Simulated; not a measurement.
# S4Al2Cu2, PBE: a self-consistent calculation at fixed positions

Program: an electronic-structure code (development build), plane waves with its own PAW datasets. The cell matches entry 1542201 of the Crystallography Open Database, at 0.979 times its volume per atom.

## Input

Lengths are in Å, energies in eV and positions fractional. Keys for the starting density, mixing and convergence are left out.

```yaml
crystal:
  lattice:
    - [0.0, 5.274165, 0.0]
    - [5.274165, 0.0, 0.0]
    - [2.637082, 2.637082, -5.172891]
  atoms:
    - { symbol: S, position: [0.375, 0.395, 0.75] }
    - { symbol: S, position: [0.605, 0.125, 0.25] }
    - { symbol: S, position: [0.875, 0.855, 0.75] }
    - { symbol: S, position: [0.145, 0.625, 0.25] }
    - { symbol: Al, position: [0.5, 0.5, 0.0] }
    - { symbol: Al, position: [0.25, 0.75, 0.5] }
    - { symbol: Cu, position: [0.0, 0.0, 0.0] }
    - { symbol: Cu, position: [0.75, 0.25, 0.5] }
kpoints:
  mp_grid: { grid: [4, 4, 4], shift: [0.0, 0.0, 0.0] }
magnetization:
  spin_polarized: false
scf:
  occupations: { method: fermi_dirac }
  lower_state_search: "off"
hamiltonian:
  pseudopotentials: { kind: paw }
  xc: pbe
basis:
  ecutwfc: 420
```

## Result

- Free energy: -17939.8979 eV per cell, -2242.4872 eV per atom (its zero depends on the PAW datasets)
- Energy extrapolated to zero smearing: -17939.8979 eV per cell
- Valence electrons: 68
- k-points at the start of the run: 13
- Spin: not polarised

Electrons near each atom are the smooth valence density's integral over a sphere (radii in Å: S 1.32, Al 1.40, Cu 1.40). The spheres may overlap, only waves up to 11 Å⁻¹ are summed, and the values aren't ionic charges.

| Atom | Electrons |
|---|---|
| S 1 | 5.61 |
| S 2 | 5.61 |
| S 3 | 5.61 |
| S 4 | 5.61 |
| Al 5 | 2.77 |
| Al 6 | 2.77 |
| Cu 7 | 18.70 |
| Cu 8 | 18.70 |

Long-wave Fourier components of the smooth valence density, as its integral over the cell times exp(-iG·r), in electrons:

| h k l | d, Å | Re | Im |
|---|---|---|---|
| 0 1 0 | 4.699 | 14.6 | -14.6 |
| 0 1 1 | 4.699 | 14.6 | 14.6 |
| 1 0 0 | 4.699 | 14.6 | 14.6 |
| 1 0 1 | 4.699 | 14.6 | -14.6 |
| 1 1 2 | 3.025 | 30.2 | -10.7 |
| 1 1 0 | 3.025 | 30.2 | 10.7 |
| 1 -1 1 | 3.025 | 30.2 | 10.7 |
| 1 -1 -1 | 3.025 | 30.2 | -10.7 |
| 0 1 2 | 2.886 | 14.4 | -14.4 |
| 0 1 -1 | 2.886 | 14.4 | 14.4 |
| 1 0 2 | 2.886 | 14.4 | 14.4 |
| 1 0 -1 | 2.886 | 14.4 | -14.4 |
| 0 2 1 | 2.637 | 19.8 | 0.00 |
| 2 0 1 | 2.637 | 19.8 | 0.00 |

This state isn't known to be the ground state.
